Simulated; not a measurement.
# SrPb3, PBEsol: a self-consistent calculation at fixed positions

Program: an electronic-structure code (development build), plane waves with its own PAW datasets. The cell is a crystal's, with a point defect. It was generated, and needn't be a real material.

## Input

Lengths are in Å, energies in eV and positions fractional. Keys for the starting density, mixing and convergence are left out.

```yaml
crystal:
  lattice:
    - [4.968066, 0.004782, -0.013162]
    - [0.004782, 4.953419, -0.021903]
    - [-0.013348, -0.022213, 5.004478]
  atoms:
    - { symbol: Sr, position: [0.48641, 0.476245, 0.000108] }
    - { symbol: Pb, position: [0.00549, 0.52353, 0.48407] }
    - { symbol: Pb, position: [0.53813, 0.998751, 0.534925] }
    - { symbol: Pb, position: [0.040654, 0.009185, 0.004183] }
kpoints:
  mp_grid: { grid: [4, 4, 4], shift: [0.5, 0.0, 0.0] }
magnetization:
  spin_polarized: false
scf:
  occupations: { method: fermi_dirac }
  lower_state_search: "off"
hamiltonian:
  pseudopotentials: { kind: paw }
  xc: pbesol
basis:
  ecutwfc: 420
```

## Result

- Free energy: -38758.4603 eV per cell, -9689.6151 eV per atom (its zero depends on the PAW datasets)
- Energy extrapolated to zero smearing: -38758.4360 eV per cell
- Valence electrons: 52
- k-points at the start of the run: 32
- Spin: not polarised

Electrons near each atom are the smooth valence density's integral over a sphere (radii in Å: Sr 1.40, Pb 1.40). The spheres may overlap, only waves up to 11 Å⁻¹ are summed, and the values aren't ionic charges.

| Atom | Electrons |
|---|---|
| Sr 1 | 8.08 |
| Pb 2 | 12.01 |
| Pb 3 | 12.02 |
| Pb 4 | 12.02 |

Long-wave Fourier components of the smooth valence density, as its integral over the cell times exp(-iG·r), in electrons:

| h k l | d, Å | Re | Im |
|---|---|---|---|
| 0 0 1 | 5.004 | -3.40 | 0.99 |
| 1 0 0 | 4.968 | 3.69 | -1.15 |
| 0 1 0 | 4.953 | 3.89 | 0.00 |
| 0 1 -1 | 3.536 | 3.29 | -5.20 |
| 1 0 -1 | 3.535 | 3.15 | -1.46 |
| 1 0 1 | 3.516 | 2.06 | -7.29 |
| 1 1 0 | 3.511 | -3.47 | 2.17 |
| 0 1 1 | 3.505 | 3.48 | -0.13 |
| 1 -1 0 | 3.504 | -3.12 | -0.90 |
| 1 1 -1 | 2.888 | 25.1 | -3.08 |
| 1 -1 1 | 2.874 | 24.6 | -3.56 |
| 1 -1 -1 | 2.867 | 25.5 | -1.59 |
| 1 1 1 | 2.861 | 24.3 | -5.02 |
| 0 0 2 | 2.502 | 20.9 | -1.67 |

This state isn't known to be the ground state.
